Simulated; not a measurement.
# H2As2MgC2, PBE: a self-consistent calculation at fixed positions

Program: an electronic-structure code (development build), plane waves with its own PAW datasets. The cell is a known structure type with other elements put in, at an estimated volume. It was generated, and needn't be a real material.

## Input

Lengths are in Å, energies in eV and positions fractional. Keys for the starting density, mixing and convergence are left out.

```yaml
crystal:
  lattice:
    - [3.128425, 0.0, 0.0]
    - [-1.564207, 2.709295, 0.0]
    - [0.0, 0.0, 32.897197]
  atoms:
    - { symbol: H, position: [0.66667, 0.33333, 0.38552] }
    - { symbol: As, position: [0.66667, 0.33333, 0.41882] }
    - { symbol: Mg, position: [0.0, 0.0, 0.45953] }
    - { symbol: As, position: [0.33333, 0.66667, 0.49966] }
    - { symbol: H, position: [0.33333, 0.66667, 0.53303] }
    - { symbol: C, position: [0.0, 0.0, 0.61502] }
    - { symbol: C, position: [0.66667, 0.33333, 0.61502] }
kpoints:
  mp_grid: { grid: [7, 7, 1], shift: [0.0, 0.0, 0.0] }
magnetization:
  spin_polarized: false
scf:
  occupations: { method: gaussian, width: 0.2709 }
  lower_state_search: "off"
hamiltonian:
  pseudopotentials: { kind: paw }
  xc: pbe
total_charge: 2
basis:
  ecutwfc: 420
```

## Result

- Free energy: -12102.4770 eV per cell, -1728.9253 eV per atom (its zero depends on the PAW datasets)
- Energy extrapolated to zero smearing: -12102.4355 eV per cell
- Valence electrons: 48
- k-points at the start of the run: 8
- Spin: not polarised

Electrons near each atom are the smooth valence density's integral over a sphere (radii in Å: H 0.66, As 1.40, Mg 1.40, C 1.06). The spheres may overlap, only waves up to 11 Å⁻¹ are summed, and the values aren't ionic charges.

| Atom | Electrons |
|---|---|
| H 1 | 1.16 |
| As 2 | 14.61 |
| Mg 3 | 10.59 |
| As 4 | 14.90 |
| H 5 | 1.27 |
| C 6 | 3.15 |
| C 7 | 3.15 |

Long-wave Fourier components of the smooth valence density, as its integral over the cell times exp(-iG·r), in electrons:

| h k l | d, Å | Re | Im |
|---|---|---|---|
| 0 0 1 | 32.897 | -43.8 | -5.13 |
| 0 0 2 | 16.449 | 32.7 | 10.3 |
| 0 0 3 | 10.966 | -18.8 | -15.0 |
| 0 0 4 | 8.224 | 6.55 | 18.0 |
| 0 0 5 | 6.579 | 0.67 | -18.0 |
| 0 0 6 | 5.483 | -1.97 | 14.4 |
| 0 0 7 | 4.700 | -1.17 | -7.80 |
| 0 0 8 | 4.112 | 5.99 | 0.10 |
| 0 0 9 | 3.655 | -9.86 | 6.19 |
| 0 0 10 | 3.290 | 11.4 | -9.06 |
| 0 0 11 | 2.991 | -10.6 | 7.90 |
| 0 0 12 | 2.741 | 8.51 | -3.69 |
| 0 1 0 | 2.709 | -2.31 | -1.43 |
| 1 0 0 | 2.709 | -2.31 | 1.43 |

This state isn't known to be the ground state.
